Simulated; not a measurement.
# SrPdSn3, r2SCAN: a self-consistent calculation at fixed positions

Program: an electronic-structure code (development build), plane waves with its own PAW datasets. The cell matches entry 1523463 of the Crystallography Open Database, at 1.044 times its volume per atom.

## Input

Lengths are in Å, energies in eV and positions fractional. Keys for the starting density, mixing and convergence are left out.

```yaml
crystal:
  lattice:
    - [-2.42930782, 2.42930782, 5.69543358]
    - [2.42930782, -2.42930782, 5.69543358]
    - [2.42930782, 2.42930782, -5.69543358]
  atoms:
    - { symbol: Sr, position: [0.0, 0.0, 0.0] }
    - { symbol: Pd, position: [0.642, 0.642, 0.0] }
    - { symbol: Sn, position: [0.745, 0.245, 0.5] }
    - { symbol: Sn, position: [0.245, 0.745, 0.5] }
    - { symbol: Sn, position: [0.409, 0.409, 0.0] }
kpoints:
  mp_grid: { grid: [4, 4, 5], shift: [0.5, 0.5, 0.5] }
magnetization:
  spin_polarized: false
scf:
  occupations: { method: fermi_dirac, width: 0.0216 }
  lower_state_search: "off"
hamiltonian:
  pseudopotentials: { kind: paw }
  xc: r2scan
basis:
  ecutwfc: 500
```

## Result

- Free energy: -28659.7461 eV per cell, -5731.9492 eV per atom (its zero depends on the PAW datasets)
- Energy extrapolated to zero smearing: -28659.7444 eV per cell
- Valence electrons: 70
- k-points at the start of the run: 26
- Spin: not polarised

Electrons near each atom are the smooth valence density's integral over a sphere (radii in Å: Sr 1.40, Pd 1.40, Sn 1.40). The spheres may overlap, only waves up to 11 Å⁻¹ are summed, and the values aren't ionic charges.

| Atom | Electrons |
|---|---|
| Sr 1 | 7.96 |
| Pd 2 | 17.41 |
| Sn 3 | 12.25 |
| Sn 4 | 12.25 |
| Sn 5 | 12.29 |

Long-wave Fourier components of the smooth valence density, as its integral over the cell times exp(-iG·r), in electrons:

| h k l | d, Å | Re | Im |
|---|---|---|---|
| 1 1 -1 | 5.695 | -14.3 | -6.29 |
| 0 1 0 | 4.469 | -11.7 | 5.70 |
| 0 1 -1 | 4.469 | -11.7 | 5.70 |
| 1 0 0 | 4.469 | -11.7 | 5.70 |
| 1 0 -1 | 4.469 | -11.7 | 5.70 |
| 0 0 1 | 3.436 | 9.00 | 0.00 |
| 1 -1 0 | 3.436 | 9.01 | 0.00 |
| 1 2 -2 | 2.992 | 16.2 | -2.85 |
| 1 2 -1 | 2.992 | 16.2 | -2.85 |
| 2 1 -2 | 2.992 | 16.2 | -2.85 |
| 2 1 -1 | 2.992 | 16.2 | -2.85 |
| 0 2 -1 | 2.942 | 21.3 | -2.93 |
| 1 1 0 | 2.942 | 21.3 | -2.92 |
| 1 1 -2 | 2.942 | 21.3 | -2.92 |

This state isn't known to be the ground state.
